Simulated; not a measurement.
# Ru4Yb2, a composed functional: a self-consistent calculation at fixed positions

Program: an electronic-structure code (development build), plane waves with its own PAW datasets. The cell is a known structure type with other elements put in, at an estimated volume. It was generated, and needn't be a real material.

## Input

Lengths are in Å, energies in eV and positions fractional. Keys for the starting density, mixing and convergence are left out.

```yaml
crystal:
  lattice:
    - [0.0, 3.684306, 3.684306]
    - [3.684306, 0.0, 3.684306]
    - [3.684306, 3.684306, 0.0]
  atoms:
    - { symbol: Ru, position: [0.625, 0.625, 0.625] }
    - { symbol: Ru, position: [0.125, 0.625, 0.625] }
    - { symbol: Ru, position: [0.625, 0.625, 0.125] }
    - { symbol: Ru, position: [0.625, 0.125, 0.625] }
    - { symbol: Yb, position: [0.0, 0.0, 0.0] }
    - { symbol: Yb, position: [0.25, 0.25, 0.25] }
kpoints:
  mp_grid: { grid: [4, 4, 4], shift: [0.0, 0.0, 0.0] }
magnetization:
  spin_polarized: false
scf:
  occupations: { method: fermi_dirac }
  lower_state_search: "off"
hamiltonian:
  pseudopotentials: { kind: paw }
  xc:
    exchange: { pbe: { weight: 1.0, kappa: 0.798, mu: 0.1347 } }
    correlation: lyp
basis:
  ecutwfc: 420
```

## Result

- Free energy: -50592.4362 eV per cell, -8432.0727 eV per atom (its zero depends on the PAW datasets)
- Energy extrapolated to zero smearing: -50592.2241 eV per cell
- Valence electrons: 112
- k-points at the start of the run: 8
- Spin: not polarised

Electrons near each atom are the smooth valence density's integral over a sphere (radii in Å: Ru 1.40, Yb 1.40). The spheres may overlap, only waves up to 11 Å⁻¹ are summed, and the values aren't ionic charges.

| Atom | Electrons |
|---|---|
| Ru 1 | 15.40 |
| Ru 2 | 15.40 |
| Ru 3 | 15.40 |
| Ru 4 | 15.40 |
| Yb 5 | 22.26 |
| Yb 6 | 22.26 |

Long-wave Fourier components of the smooth valence density, as the integral over the cell of the density times exp(-iG·r), in electrons:

| h k l | d, Å | Re | Im |
|---|---|---|---|
| 0 1 0 | 4.254 | 2.06 | -2.06 |
| 1 0 0 | 4.254 | 2.06 | -2.06 |
| 0 0 1 | 4.254 | 2.06 | -2.06 |
| 1 1 1 | 4.254 | 2.06 | 2.06 |
| 1 -1 0 | 2.605 | 29.8 | 0.00 |
| 0 1 -1 | 2.605 | 29.8 | 0.00 |
| 1 0 -1 | 2.605 | 29.8 | 0.00 |
| 1 2 1 | 2.605 | 29.8 | 0.00 |
| 2 1 1 | 2.605 | 29.8 | 0.00 |
| 1 1 2 | 2.605 | 29.8 | 0.00 |
| 0 2 1 | 2.222 | 22.8 | 22.8 |
| 1 1 -1 | 2.222 | 22.8 | -22.8 |
| 1 2 0 | 2.222 | 22.8 | 22.8 |
| 1 -1 1 | 2.222 | 22.8 | -22.8 |

This state isn't known to be the ground state.
